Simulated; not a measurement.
# Cl8Tl2PdHg2, PBE: a self-consistent calculation at fixed positions

Program: an electronic-structure code (development build), plane waves with its own PAW datasets. The cell is strained, with displaced atoms. It was generated, and needn't be a real material.

## Input

Lengths are in Å, energies in eV and positions fractional. Keys for the starting density, mixing and convergence are left out.

```yaml
crystal:
  lattice:
    - [5.680464, 3.32755, 0.004298]
    - [5.688972, -3.341913, -0.070681]
    - [3.283425, -0.106639, -9.053856]
  atoms:
    - { symbol: Cl, position: [0.908867, 0.882256, 0.702968] }
    - { symbol: Cl, position: [0.073819, 0.080915, 0.328031] }
    - { symbol: Tl, position: [0.372541, 0.393662, 0.848613] }
    - { symbol: Tl, position: [0.622968, 0.593943, 0.160055] }
    - { symbol: Pd, position: [0.021933, 0.001365, 0.989228] }
    - { symbol: Cl, position: [0.366313, 0.367533, 0.492711] }
    - { symbol: Cl, position: [0.654886, 0.645167, 0.520079] }
    - { symbol: Hg, position: [0.11127, 0.127556, 0.595786] }
    - { symbol: Hg, position: [0.894481, 0.888177, 0.391814] }
    - { symbol: Cl, position: [0.888863, 0.39334, 0.861817] }
    - { symbol: Cl, position: [0.616548, 0.102414, 0.123861] }
    - { symbol: Cl, position: [0.101779, 0.612316, 0.119499] }
    - { symbol: Cl, position: [0.350004, 0.941624, 0.859371] }
kpoints:
  mp_grid: { grid: [3, 3, 2], shift: [0.0, 0.5, 0.5] }
magnetization:
  spin_polarized: false
scf:
  occupations: { method: gaussian, width: 0.2857 }
  lower_state_search: "off"
hamiltonian:
  pseudopotentials: { kind: paw }
  xc: pbe
basis:
  ecutwfc: 420
```

## Result

- Free energy: -66130.9941 eV per cell, -5086.9995 eV per atom (its zero depends on the PAW datasets)
- Energy extrapolated to zero smearing: -66130.9940 eV per cell
- Valence electrons: 140
- k-points at the start of the run: 9
- Spin: not polarised

Electrons near each atom are the smooth valence density's integral over a sphere (radii in Å: Cl 1.28, Tl 1.40, Pd 1.40, Hg 1.40). The spheres may overlap, only waves up to 11 Å⁻¹ are summed, and the values aren't ionic charges.

| Atom | Electrons |
|---|---|
| Cl 1 | 6.18 |
| Cl 2 | 6.63 |
| Tl 3 | 11.14 |
| Tl 4 | 11.10 |
| Pd 5 | 17.55 |
| Cl 6 | 6.11 |
| Cl 7 | 6.12 |
| Hg 8 | 18.41 |
| Hg 9 | 18.83 |
| Cl 10 | 6.21 |
| Cl 11 | 6.18 |
| Cl 12 | 6.22 |
| Cl 13 | 6.41 |

Long-wave Fourier components of the smooth valence density, as its integral over the cell times exp(-iG·r), in electrons:

| h k l | d, Å | Re | Im |
|---|---|---|---|
| 0 0 1 | 9.033 | -0.01 | 1.67 |
| 1 0 0 | 5.668 | 31.5 | -2.36 |
| 0 1 0 | 5.641 | 26.5 | -1.90 |
| 1 1 1 | 5.502 | 21.5 | -2.77 |
| 1 1 0 | 5.333 | 20.4 | -1.13 |
| 0 1 1 | 5.289 | 8.90 | 0.02 |
| 1 0 1 | 5.203 | 10.4 | -1.22 |
| 0 0 2 | 4.516 | 17.9 | 3.41 |
| 1 0 -1 | 4.480 | -27.6 | -2.83 |
| 0 1 -1 | 4.401 | -25.3 | -0.10 |
| 1 1 2 | 4.248 | -12.3 | 2.12 |
| 1 1 -1 | 4.022 | -0.49 | 3.30 |
| 0 1 2 | 3.935 | 9.96 | 2.53 |
| 1 0 2 | 3.856 | 12.7 | 0.25 |

This state isn't known to be the ground state.
